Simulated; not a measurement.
# Cu2O6C2H4, PBE +U: a self-consistent calculation at fixed positions

Program: an electronic-structure code (development build), plane waves with its own PAW datasets. The cell is a known structure type with other elements put in, at an estimated volume. It was generated, and needn't be a real material.

## Input

Lengths are in Å, energies in eV and positions fractional. Keys for the starting density, mixing and convergence are left out.

```yaml
crystal:
  lattice:
    - [3.21596617, 0.0, 0.0]
    - [0.0, 5.86316028, 0.0]
    - [-1.46354401, 0.0, 7.00252099]
  atoms:
    - { symbol: Cu, position: [0.5, 0.5, 0.5], spin: 1.0 }
    - { symbol: Cu, position: [0.5, 0.0, 0.5], spin: 1.0 }
    - { symbol: O, position: [0.106, 0.75, 0.4409] }
    - { symbol: O, position: [0.894, 0.25, 0.5591] }
    - { symbol: O, position: [0.4246, 0.4397, 0.2293] }
    - { symbol: O, position: [0.5754, 0.9397, 0.7707] }
    - { symbol: O, position: [0.5754, 0.5603, 0.7707] }
    - { symbol: O, position: [0.4246, 0.0603, 0.2293] }
    - { symbol: C, position: [0.4161, 0.25, 0.1517] }
    - { symbol: C, position: [0.5839, 0.75, 0.8483] }
    - { symbol: H, position: [0.399762, 0.25, 0.002705] }
    - { symbol: H, position: [0.600238, 0.75, 0.997295] }
    - { symbol: H, position: [0.048, 0.75, 0.317] }
    - { symbol: H, position: [0.952, 0.25, 0.683] }
kpoints:
  mp_grid: { grid: [6, 3, 3], shift: [0.0, 0.5, 0.5] }
magnetization:
  spin_polarized: true
scf:
  occupations: { method: fermi_dirac }
  lower_state_search: "off"
hamiltonian:
  pseudopotentials: { kind: paw }
  xc: pbe
  hubbard:
    projectors: all-electron-ortho-atomic
    sites: [{ species: Cu, l: d, u: 2.96, j: 0.85 }]
basis:
  ecutwfc: 420
```

## Result

- Free energy: -17214.9019 eV per cell, -1229.6358 eV per atom (its zero depends on the PAW datasets)
- Energy extrapolated to zero smearing: -17214.9015 eV per cell
- Valence electrons: 86
- k-points at the start of the run: 20
- Spin: collinear
- Total spin moment of the cell: about 2.0 μB

Electrons near each atom are the smooth valence density's integral over a sphere (radii in Å: Cu 1.40, O 0.95, C 1.06, H 0.66). The spheres may overlap, only waves up to 11 Å⁻¹ are summed, and the values aren't ionic charges. The spin moments are the program's own, from other spheres that don't overlap.

| Atom | Electrons | Spin moment, μB |
|---|---|---|
| Cu 1 | 19.15 | 0.64 |
| Cu 2 | 19.15 | 0.64 |
| O 3 | 5.97 | 0.06 |
| O 4 | 5.97 | 0.06 |
| O 5 | 6.01 | 0.05 |
| O 6 | 6.01 | 0.05 |
| O 7 | 6.01 | 0.05 |
| O 8 | 6.01 | 0.05 |
| C 9 | 5.79 | 0.00 |
| C 10 | 5.79 | 0.00 |
| H 11 | 0.92 | 0.01 |
| H 12 | 0.92 | 0.01 |
| H 13 | 1.37 | 0.00 |
| H 14 | 1.37 | 0.00 |

Long-wave Fourier components of the smooth valence density, as its integral over the cell times exp(-iG·r), in electrons:

| h k l | d, Å | Re | Im |
|---|---|---|---|
| 0 0 1 | 7.003 | -38.3 | 0.00 |
| 0 1 1 | 4.495 | -7.33 | 0.00 |
| 0 1 -1 | 4.495 | 7.33 | 0.00 |
| 0 0 2 | 3.501 | 18.5 | 0.00 |
| 1 0 0 | 3.148 | -42.5 | 0.00 |
| 1 0 -1 | 3.120 | 29.1 | 0.00 |
| 0 1 2 | 3.006 | -12.7 | 0.00 |
| 0 1 -2 | 3.006 | 12.7 | 0.00 |
| 0 2 0 | 2.932 | 26.2 | 0.00 |
| 1 1 0 | 2.773 | -0.05 | 0.00 |
| 1 -1 0 | 2.773 | 0.05 | 0.00 |
| 1 1 -1 | 2.754 | -18.6 | 0.00 |
| 1 -1 -1 | 2.754 | 18.6 | 0.00 |
| 0 2 1 | 2.704 | -21.1 | 0.00 |

This state isn't known to be the ground state.
